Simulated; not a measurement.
# V2Er2Pt4, PBE: a self-consistent calculation at fixed positions

Program: an electronic-structure code (development build), plane waves with its own PAW datasets. The cell is a known structure type with other elements put in, at an estimated volume. It was generated, and needn't be a real material.

## Input

Lengths are in Å, energies in eV and positions fractional. Keys for the starting density, mixing and convergence are left out.

```yaml
crystal:
  lattice:
    - [2.15978712, 3.74085853, 0.0]
    - [-2.15978712, 3.74085853, 0.0]
    - [0.0, 0.0, 8.5844074]
  atoms:
    - { symbol: V, position: [0.0, 0.0, 0.0], spin: 2.0 }
    - { symbol: V, position: [0.0, 0.0, 0.5], spin: 2.0 }
    - { symbol: Er, position: [0.3333, 0.3334, 0.25], spin: 3.0 }
    - { symbol: Er, position: [0.6666, 0.6667, 0.75], spin: 3.0 }
    - { symbol: Pt, position: [0.3333, 0.3334, 0.59] }
    - { symbol: Pt, position: [0.6666, 0.6667, 0.09] }
    - { symbol: Pt, position: [0.3333, 0.3334, 0.91] }
    - { symbol: Pt, position: [0.6667, 0.6667, 0.41] }
kpoints:
  mp_grid: { grid: [5, 5, 2], shift: [0.0, 0.0, 0.0] }
magnetization:
  spin_polarized: true
scf:
  occupations: { method: fermi_dirac, width: 0.0744 }
hamiltonian:
  pseudopotentials: { kind: paw }
  xc: pbe
basis:
  ecutwfc: 420
```

## Result

- Free energy: -80095.7752 eV per cell, -10011.9719 eV per atom (its zero depends on the PAW datasets)
- Energy extrapolated to zero smearing: -80095.6470 eV per cell
- Valence electrons: 142
- k-points at the start of the run: 26
- Spin: collinear
- Total spin moment of the cell: about 5.4 μB

Electrons near each atom are the smooth valence density's integral over a sphere (radii in Å: V 1.40, Er 1.40, Pt 1.40). The spheres may overlap, only waves up to 11 Å⁻¹ are summed, and the values aren't ionic charges. The spin moments are the program's own, from other spheres that don't overlap.

| Atom | Electrons | Spin moment, μB |
|---|---|---|
| V 1 | 12.28 | -1.43 |
| V 2 | 12.28 | 1.38 |
| Er 3 | 20.16 | 2.69 |
| Er 4 | 20.16 | 2.69 |
| Pt 5 | 17.22 | 0.02 |
| Pt 6 | 17.22 | 0.00 |
| Pt 7 | 17.22 | 0.00 |
| Pt 8 | 17.22 | 0.02 |

Long-wave Fourier components of the smooth valence density, as its integral over the cell times exp(-iG·r), in electrons:

| h k l | d, Å | Re | Im |
|---|---|---|---|
| 0 0 2 | 4.292 | 9.19 | 0.00 |
| 0 1 0 | 3.741 | -23.1 | 0.01 |
| 1 0 0 | 3.741 | -23.1 | -0.01 |
| 1 1 0 | 3.741 | -23.1 | 0.00 |
| 0 1 1 | 3.429 | -4.63 | 0.00 |
| 0 1 -1 | 3.429 | 4.63 | 0.00 |
| 1 0 1 | 3.429 | -4.64 | -0.01 |
| 1 0 -1 | 3.429 | 4.63 | 0.00 |
| 1 1 1 | 3.429 | 4.64 | 0.00 |
| 1 1 -1 | 3.429 | -4.63 | -0.01 |
| 0 1 2 | 2.820 | 21.0 | 0.00 |
| 0 1 -2 | 2.820 | 21.0 | 0.00 |
| 1 0 2 | 2.820 | 21.0 | 0.01 |
| 1 0 -2 | 2.820 | 21.0 | 0.00 |

This state isn't known to be the ground state. An open f shell has many self-consistent states, and a run often ends in a higher one.
